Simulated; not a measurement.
# Sr2GaTaO6, r2SCAN: a self-consistent calculation at fixed positions

Program: an electronic-structure code (development build), plane waves with its own PAW datasets. The cell is strained, with displaced atoms. It was generated, and needn't be a real material.

## Input

Lengths are in Å, energies in eV and positions fractional. Keys for the starting density, mixing and convergence are left out.

```yaml
crystal:
  lattice:
    - [0.000531, 5.771469, -0.067138]
    - [5.270394, 0.000531, 0.083497]
    - [2.576346, 2.933534, -3.762906]
  atoms:
    - { symbol: Sr, position: [0.733247, 0.243777, 0.523609] }
    - { symbol: Sr, position: [0.21931, 0.725905, 0.555683] }
    - { symbol: Ga, position: [0.997464, 0.002546, 0.000632] }
    - { symbol: Ta, position: [0.498434, 0.492868, 0.997003] }
    - { symbol: O, position: [0.260975, 0.239698, 0.500196] }
    - { symbol: O, position: [0.764633, 0.75362, 0.505308] }
    - { symbol: O, position: [0.211635, 0.2655, 0.004456] }
    - { symbol: O, position: [0.26198, 0.759873, 0.024209] }
    - { symbol: O, position: [0.764257, 0.732812, 0.99369] }
    - { symbol: O, position: [0.726673, 0.236931, 0.01579] }
kpoints:
  mp_grid: { grid: [4, 4, 5], shift: [0.5, 0.0, 0.0] }
magnetization:
  spin_polarized: false
scf:
  occupations: { method: gaussian, width: 0.2437 }
  lower_state_search: "off"
hamiltonian:
  pseudopotentials: { kind: paw }
  xc: r2scan
basis:
  ecutwfc: 500
```

## Result

- Free energy: -24269.8009 eV per cell, -2426.9801 eV per atom (its zero depends on the PAW datasets)
- Energy extrapolated to zero smearing: -24269.8009 eV per cell
- Valence electrons: 82
- k-points at the start of the run: 40
- Spin: not polarised

Electrons near each atom are the smooth valence density's integral over a sphere (radii in Å: Sr 1.40, Ga 1.40, Ta 1.40, O 0.95). The spheres may overlap, only waves up to 11 Å⁻¹ are summed, and the values aren't ionic charges.

| Atom | Electrons |
|---|---|
| Sr 1 | 8.10 |
| Sr 2 | 8.15 |
| Ga 3 | 13.34 |
| Ta 4 | 12.48 |
| O 5 | 5.89 |
| O 6 | 5.90 |
| O 7 | 5.85 |
| O 8 | 5.83 |
| O 9 | 5.84 |
| O 10 | 5.87 |

Long-wave Fourier components of the smooth valence density, as its integral over the cell times exp(-iG·r), in electrons:

| h k l | d, Å | Re | Im |
|---|---|---|---|
| 1 0 1 | 4.636 | 1.90 | 0.10 |
| 1 0 0 | 4.529 | 2.83 | 0.21 |
| 0 1 0 | 4.384 | 1.01 | -0.59 |
| 0 1 1 | 4.256 | 0.07 | -0.78 |
| 1 1 1 | 3.892 | 16.2 | -1.89 |
| 1 -1 0 | 3.889 | 16.1 | -1.22 |
| 0 0 1 | 3.769 | 16.8 | 1.97 |
| 2 0 1 | 2.885 | 15.5 | -1.53 |
| 1 -1 1 | 2.762 | 13.8 | 1.08 |
| 1 1 0 | 2.717 | 13.5 | 2.47 |
| 1 1 2 | 2.698 | 13.1 | -3.24 |
| 1 -1 -1 | 2.655 | 12.8 | 2.32 |
| 0 2 1 | 2.634 | 13.7 | 0.79 |
| 2 -1 1 | 2.425 | 7.03 | 0.76 |

This state isn't known to be the ground state.
